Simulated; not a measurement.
# RbHgBr3, PBEsol: a self-consistent calculation at fixed positions

Program: an electronic-structure code (development build), plane waves with its own PAW datasets. The cell is a known structure type with other elements put in, then strained and with its atoms displaced. It was generated, and needn't be a real material.

## Input

Lengths are in Å, energies in eV and positions fractional. Keys for the starting density, mixing and convergence are left out.

```yaml
crystal:
  lattice:
    - [5.659112, 0.030572, 0.031504]
    - [0.030572, 5.693891, -0.021652]
    - [0.031504, -0.021652, 5.744389]
  atoms:
    - { symbol: Rb, position: [0.001862, 0.993045, 0.998794] }
    - { symbol: Hg, position: [0.499617, 0.499491, 0.491889] }
    - { symbol: Br, position: [0.011931, 0.492609, 0.491336] }
    - { symbol: Br, position: [0.509455, 0.001539, 0.501663] }
    - { symbol: Br, position: [0.502515, 0.50976, 0.005447] }
kpoints:
  mp_grid: { grid: [3, 3, 3], shift: [0.5, 0.0, 0.5] }
magnetization:
  spin_polarized: false
scf:
  occupations: { method: fermi_dirac }
  lower_state_search: "off"
hamiltonian:
  pseudopotentials: { kind: paw }
  xc: pbesol
basis:
  ecutwfc: 420
```

## Result

- Free energy: -25099.0344 eV per cell, -5019.8069 eV per atom (its zero depends on the PAW datasets)
- Energy extrapolated to zero smearing: -25099.0187 eV per cell
- Valence electrons: 50
- k-points at the start of the run: 14
- Spin: not polarised

Electrons near each atom are the smooth valence density's integral over a sphere (radii in Å: Rb 1.40, Hg 1.40, Br 1.40). The spheres may overlap, only waves up to 11 Å⁻¹ are summed, and the values aren't ionic charges.

| Atom | Electrons |
|---|---|
| Rb 1 | 7.41 |
| Hg 2 | 18.40 |
| Br 3 | 6.01 |
| Br 4 | 6.00 |
| Br 5 | 6.00 |

Long-wave Fourier components of the smooth valence density, as its integral over the cell times exp(-iG·r), in electrons:

| h k l | d, Å | Re | Im |
|---|---|---|---|
| 0 0 1 | 5.744 | -15.9 | -1.26 |
| 0 1 0 | 5.694 | -15.8 | 0.28 |
| 1 0 0 | 5.659 | -15.8 | -0.12 |
| 0 1 -1 | 4.059 | 16.3 | -0.44 |
| 1 0 1 | 4.054 | 16.3 | 0.79 |
| 1 1 0 | 4.035 | 16.3 | 0.36 |
| 0 1 1 | 4.028 | 16.2 | 2.04 |
| 1 0 -1 | 4.009 | 16.2 | -0.57 |
| 1 -1 0 | 3.992 | 16.2 | 0.61 |
| 1 1 1 | 3.306 | 1.33 | -1.14 |
| 1 -1 1 | 3.299 | 1.31 | -1.29 |
| 1 1 -1 | 3.298 | 1.31 | 0.10 |
| 1 -1 -1 | 3.258 | 1.11 | -0.04 |
| 0 0 2 | 2.872 | 23.7 | 1.32 |

This state isn't known to be the ground state.
